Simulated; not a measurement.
# Lu2O6Si2, PBE: a self-consistent calculation at fixed positions

Program: an electronic-structure code (development build), plane waves with its own PAW datasets. The cell is a known structure type with other elements put in, at an estimated volume. It was generated, and needn't be a real material.

## Input

Lengths are in Å, energies in eV and positions fractional. Keys for the starting density, mixing and convergence are left out.

```yaml
crystal:
  lattice:
    - [2.585356, 4.477963, 0.0]
    - [-2.585356, 4.477963, 0.0]
    - [-2.585356, 1.492651, 5.684806]
  atoms:
    - { symbol: Lu, position: [0.0, 0.0, 0.0] }
    - { symbol: Lu, position: [0.5, 0.0, 0.5] }
    - { symbol: O, position: [0.9713, 0.7787, 0.75] }
    - { symbol: O, position: [0.25, 0.2213, 0.75] }
    - { symbol: O, position: [0.5287, 0.5, 0.75] }
    - { symbol: O, position: [0.0287, 0.2213, 0.25] }
    - { symbol: O, position: [0.75, 0.7787, 0.25] }
    - { symbol: O, position: [0.4713, 0.5, 0.25] }
    - { symbol: Si, position: [0.25, 0.5, 0.75] }
    - { symbol: Si, position: [0.75, 0.5, 0.25] }
kpoints:
  mp_grid: { grid: [4, 5, 3], shift: [0.5, 0.5, 0.0] }
magnetization:
  spin_polarized: false
scf:
  occupations: { method: fermi_dirac, width: 0.0585 }
  lower_state_search: "off"
hamiltonian:
  pseudopotentials: { kind: paw }
  xc: pbe
basis:
  ecutwfc: 420
```

## Result

- Free energy: -34145.8870 eV per cell, -3414.5887 eV per atom (its zero depends on the PAW datasets)
- Energy extrapolated to zero smearing: -34145.8587 eV per cell
- Valence electrons: 94
- k-points at the start of the run: 30
- Spin: not polarised

Electrons near each atom are the smooth valence density's integral over a sphere (radii in Å: Lu 1.40, O 0.95, Si 1.40). The spheres may overlap, only waves up to 11 Å⁻¹ are summed, and the values aren't ionic charges.

| Atom | Electrons |
|---|---|
| Lu 1 | 22.80 |
| Lu 2 | 22.80 |
| O 3 | 5.98 |
| O 4 | 5.98 |
| O 5 | 5.97 |
| O 6 | 5.98 |
| O 7 | 5.98 |
| O 8 | 5.97 |
| Si 9 | 9.20 |
| Si 10 | 9.20 |

Long-wave Fourier components of the smooth valence density, as its integral over the cell times exp(-iG·r), in electrons:

| h k l | d, Å | Re | Im |
|---|---|---|---|
| 1 0 -1 | 3.965 | 28.9 | 0.00 |
| 0 1 0 | 3.965 | 28.9 | 0.00 |
| 1 1 1 | 3.965 | 28.9 | 0.00 |
| 1 0 1 | 3.088 | 42.9 | 0.00 |
| 0 1 2 | 3.088 | 42.9 | 0.00 |
| 1 1 -1 | 3.088 | 42.9 | 0.00 |
| 0 0 2 | 2.842 | 5.33 | 0.00 |
| 1 -1 -1 | 2.585 | 21.9 | 0.00 |
| 2 1 0 | 2.585 | 21.9 | 0.00 |
| 1 2 1 | 2.585 | 21.9 | 0.00 |
| 1 -1 0 | 2.353 | 17.4 | 0.00 |
| 1 -1 -2 | 2.353 | -17.4 | 0.00 |
| 2 1 1 | 2.353 | -17.4 | 0.00 |
| 2 1 -1 | 2.353 | 17.4 | 0.00 |

This state isn't known to be the ground state.
